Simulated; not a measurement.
# Yb4Mg2S8, BLYP: a self-consistent calculation at fixed positions

Program: an electronic-structure code (development build), plane waves with its own PAW datasets. The cell is strained, with displaced atoms. It was generated, and needn't be a real material.

## Input

Lengths are in Å, energies in eV and positions fractional. Keys for the starting density, mixing and convergence are left out.

```yaml
crystal:
  lattice:
    - [-0.028253, 5.592386, 5.70746]
    - [5.229309, 0.230157, 5.449051]
    - [5.298867, 5.403534, 0.160599]
  atoms:
    - { symbol: Yb, position: [0.616392, 0.615068, 0.655322] }
    - { symbol: Yb, position: [0.129315, 0.627815, 0.635625] }
    - { symbol: Yb, position: [0.614665, 0.62651, 0.136799] }
    - { symbol: Yb, position: [0.63593, 0.1166, 0.606694] }
    - { symbol: Mg, position: [0.969935, 0.018157, 0.98444] }
    - { symbol: Mg, position: [0.274005, 0.254866, 0.230768] }
    - { symbol: S, position: [0.377454, 0.406159, 0.366214] }
    - { symbol: S, position: [0.383846, 0.854854, 0.897248] }
    - { symbol: S, position: [0.383013, 0.363175, 0.884675] }
    - { symbol: S, position: [0.900885, 0.384887, 0.837994] }
    - { symbol: S, position: [0.891218, 0.364269, 0.359474] }
    - { symbol: S, position: [0.848808, 0.899842, 0.870537] }
    - { symbol: S, position: [0.416827, 0.829868, 0.348776] }
    - { symbol: S, position: [0.884227, 0.849176, 0.381286] }
kpoints:
  mp_grid: { grid: [3, 3, 3], shift: [0.5, 0.0, 0.5] }
magnetization:
  spin_polarized: false
scf:
  occupations: { method: gaussian, width: 0.0323 }
  lower_state_search: "off"
hamiltonian:
  pseudopotentials: { kind: paw }
  xc: blyp
basis:
  ecutwfc: 420
```

## Result

- Free energy: -66399.8947 eV per cell, -4742.8496 eV per atom (its zero depends on the PAW datasets)
- Energy extrapolated to zero smearing: -66399.8884 eV per cell
- Valence electrons: 164
- k-points at the start of the run: 14
- Spin: not polarised

Electrons near each atom are the smooth valence density's integral over a sphere (radii in Å: Yb 1.40, Mg 1.40, S 1.32). The spheres may overlap, only waves up to 11 Å⁻¹ are summed, and the values aren't ionic charges.

| Atom | Electrons |
|---|---|
| Yb 1 | 22.11 |
| Yb 2 | 22.11 |
| Yb 3 | 22.43 |
| Yb 4 | 22.10 |
| Mg 5 | 9.29 |
| Mg 6 | 9.28 |
| S 7 | 5.50 |
| S 8 | 5.45 |
| S 9 | 5.55 |
| S 10 | 5.52 |
| S 11 | 5.35 |
| S 12 | 5.50 |
| S 13 | 5.65 |
| S 14 | 5.44 |

Long-wave Fourier components of the smooth valence density, as its integral over the cell times exp(-iG·r), in electrons:

| h k l | d, Å | Re | Im |
|---|---|---|---|
| 1 0 0 | 6.391 | -24.9 | 22.9 |
| 1 1 1 | 6.348 | -21.8 | -22.0 |
| 0 0 1 | 6.110 | -18.2 | 22.1 |
| 0 1 0 | 6.004 | -23.4 | 22.2 |
| 1 1 0 | 5.485 | 4.51 | 2.32 |
| 1 0 1 | 5.371 | -3.01 | 2.78 |
| 0 1 1 | 5.277 | -1.98 | -0.65 |
| 2 1 1 | 3.994 | 15.3 | 4.92 |
| 1 0 -1 | 3.839 | 13.9 | -5.94 |
| 1 1 2 | 3.781 | 14.6 | 12.2 |
| 1 2 1 | 3.768 | 15.9 | -3.84 |
| 1 -1 0 | 3.748 | 15.5 | 9.24 |
| 0 1 -1 | 3.698 | 14.4 | 1.29 |
| 2 1 0 | 3.377 | 28.5 | 35.6 |

This state isn't known to be the ground state.
